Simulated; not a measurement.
# ScCs2F6Ga, PBE: a self-consistent calculation at fixed positions

Program: an electronic-structure code (development build), plane waves with its own PAW datasets. The cell is a known structure type with other elements put in, at an estimated volume. It was generated, and needn't be a real material.

## Input

Lengths are in Å, energies in eV and positions fractional. Keys for the starting density, mixing and convergence are left out.

```yaml
crystal:
  lattice:
    - [3.145409, 5.448006, 0.0]
    - [-3.145409, 5.448006, 0.0]
    - [0.0, 0.0, 5.120036]
  atoms:
    - { symbol: Sc, position: [0.0, 0.0, 0.5] }
    - { symbol: Cs, position: [0.3333, 0.3333, 0.2699] }
    - { symbol: Cs, position: [0.6666, 0.6667, 0.7301] }
    - { symbol: F, position: [0.1388, 0.1392, 0.7618] }
    - { symbol: F, position: [0.722, 0.1388, 0.7618] }
    - { symbol: F, position: [0.1392, 0.722, 0.7618] }
    - { symbol: F, position: [0.278, 0.8608, 0.2382] }
    - { symbol: F, position: [0.8608, 0.8612, 0.2382] }
    - { symbol: F, position: [0.8612, 0.278, 0.2382] }
    - { symbol: Ga, position: [0.0, 0.0, 0.0] }
kpoints:
  mp_grid: { grid: [4, 4, 4], shift: [0.0, 0.0, 0.5] }
magnetization:
  spin_polarized: false
scf:
  occupations: { method: fermi_dirac }
  lower_state_search: "off"
hamiltonian:
  pseudopotentials: { kind: paw }
  xc: pbe
basis:
  ecutwfc: 420
```

## Result

- Free energy: -22117.6607 eV per cell, -2211.7661 eV per atom (its zero depends on the PAW datasets)
- Energy extrapolated to zero smearing: -22117.5428 eV per cell
- Valence electrons: 84
- k-points at the start of the run: 20
- Spin: not polarised

Electrons near each atom are the smooth valence density's integral over a sphere (radii in Å: Sc 1.40, Cs 1.40, F 0.96, Ga 1.40). The spheres may overlap, only waves up to 11 Å⁻¹ are summed, and the values aren't ionic charges.

| Atom | Electrons |
|---|---|
| Sc 1 | 10.56 |
| Cs 2 | 6.70 |
| Cs 3 | 6.70 |
| F 4 | 6.76 |
| F 5 | 6.76 |
| F 6 | 6.76 |
| F 7 | 6.76 |
| F 8 | 6.76 |
| F 9 | 6.76 |
| Ga 10 | 13.20 |

Long-wave Fourier components of the smooth valence density, as its integral over the cell times exp(-iG·r), in electrons:

| h k l | d, Å | Re | Im |
|---|---|---|---|
| 0 1 0 | 5.448 | 28.5 | 0.00 |
| 1 1 0 | 5.448 | 28.5 | 0.00 |
| 1 0 0 | 5.448 | 28.5 | 0.00 |
| 0 0 1 | 5.120 | 3.83 | 0.00 |
| 0 1 1 | 3.731 | 3.33 | 0.00 |
| 0 1 -1 | 3.731 | 4.85 | 0.00 |
| 1 0 1 | 3.731 | 3.33 | 0.00 |
| 1 0 -1 | 3.731 | 4.85 | 0.00 |
| 1 1 1 | 3.731 | 4.85 | 0.00 |
| 1 1 -1 | 3.731 | 3.33 | 0.00 |
| 1 2 0 | 3.145 | 14.2 | 0.05 |
| 1 -1 0 | 3.145 | 14.2 | 0.05 |
| 2 1 0 | 3.145 | 14.2 | -0.05 |
| 0 2 0 | 2.724 | -1.29 | 0.00 |

This state isn't known to be the ground state.
